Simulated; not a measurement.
# F8Cs2As2, PBE: a self-consistent calculation at fixed positions

Program: an electronic-structure code (development build), plane waves with its own PAW datasets. The cell is a slab in vacuum. It was generated, and needn't be a real material.

## Input

Lengths are in Å, energies in eV and positions fractional. Keys for the starting density, mixing and convergence are left out.

```yaml
crystal:
  lattice:
    - [6.71327, 0.0, 0.0]
    - [-3.386196, 8.032105, 0.0]
    - [0.0, 0.0, 16.580268]
  atoms:
    - { symbol: F, position: [0.532072, 0.709183, 0.198467] }
    - { symbol: F, position: [0.444726, 0.293327, 0.047582] }
    - { symbol: Cs, position: [0.077024, 0.788791, 0.24706] }
    - { symbol: Cs, position: [0.899373, 0.221909, 0.096058] }
    - { symbol: F, position: [0.49019, 0.875177, 0.078109] }
    - { symbol: F, position: [0.494913, 0.131808, 0.226315] }
    - { symbol: As, position: [0.536765, 0.693739, 0.095578] }
    - { symbol: As, position: [0.441874, 0.317772, 0.246902] }
    - { symbol: F, position: [0.829696, 0.837023, 0.091666] }
    - { symbol: F, position: [0.139073, 0.170009, 0.240327] }
    - { symbol: F, position: [0.230627, 0.590179, 0.101636] }
    - { symbol: F, position: [0.746186, 0.416648, 0.249853] }
kpoints:
  mp_grid: { grid: [3, 3, 1], shift: [0.5, 0.5, 0.0] }
magnetization:
  spin_polarized: false
scf:
  occupations: { method: fermi_dirac }
  lower_state_search: "off"
hamiltonian:
  pseudopotentials: { kind: paw }
  xc: pbe
basis:
  ecutwfc: 420
```

## Result

- Free energy: -27523.8361 eV per cell, -2293.6530 eV per atom (its zero depends on the PAW datasets)
- Energy extrapolated to zero smearing: -27523.7832 eV per cell
- Valence electrons: 104
- k-points at the start of the run: 5
- Spin: not polarised

Electrons near each atom are the smooth valence density's integral over a sphere (radii in Å: F 0.96, Cs 1.40, As 1.40). The spheres may overlap, only waves up to 11 Å⁻¹ are summed, and the values aren't ionic charges.

| Atom | Electrons |
|---|---|
| F 1 | 6.78 |
| F 2 | 6.51 |
| Cs 3 | 6.67 |
| Cs 4 | 6.68 |
| F 5 | 6.75 |
| F 6 | 6.68 |
| As 7 | 15.43 |
| As 8 | 14.26 |
| F 9 | 6.71 |
| F 10 | 6.66 |
| F 11 | 6.71 |
| F 12 | 6.68 |

Long-wave Fourier components of the smooth valence density, as the integral over the cell of the density times exp(-iG·r), in electrons:

| h k l | d, Å | Re | Im |
|---|---|---|---|
| 0 0 1 | 16.580 | 47.9 | -77.0 |
| 0 0 2 | 8.290 | -24.8 | -50.4 |
| 0 1 0 | 8.032 | -6.37 | 0.05 |
| 0 1 1 | 7.229 | -6.46 | 16.6 |
| 0 1 -1 | 7.229 | 2.87 | 6.02 |
| 1 -1 0 | 6.202 | 15.4 | 1.94 |
| 1 0 0 | 6.186 | -31.8 | -1.68 |
| 1 -1 1 | 5.809 | 0.01 | 5.57 |
| 1 -1 -1 | 5.809 | 12.0 | 29.2 |
| 1 0 1 | 5.796 | -20.4 | 24.2 |
| 1 0 -1 | 5.796 | -14.9 | -19.4 |
| 0 1 2 | 5.769 | 18.8 | 18.9 |
| 0 1 -2 | 5.769 | -12.8 | 15.0 |
| 0 0 3 | 5.527 | -13.3 | -1.43 |

This state isn't known to be the ground state.
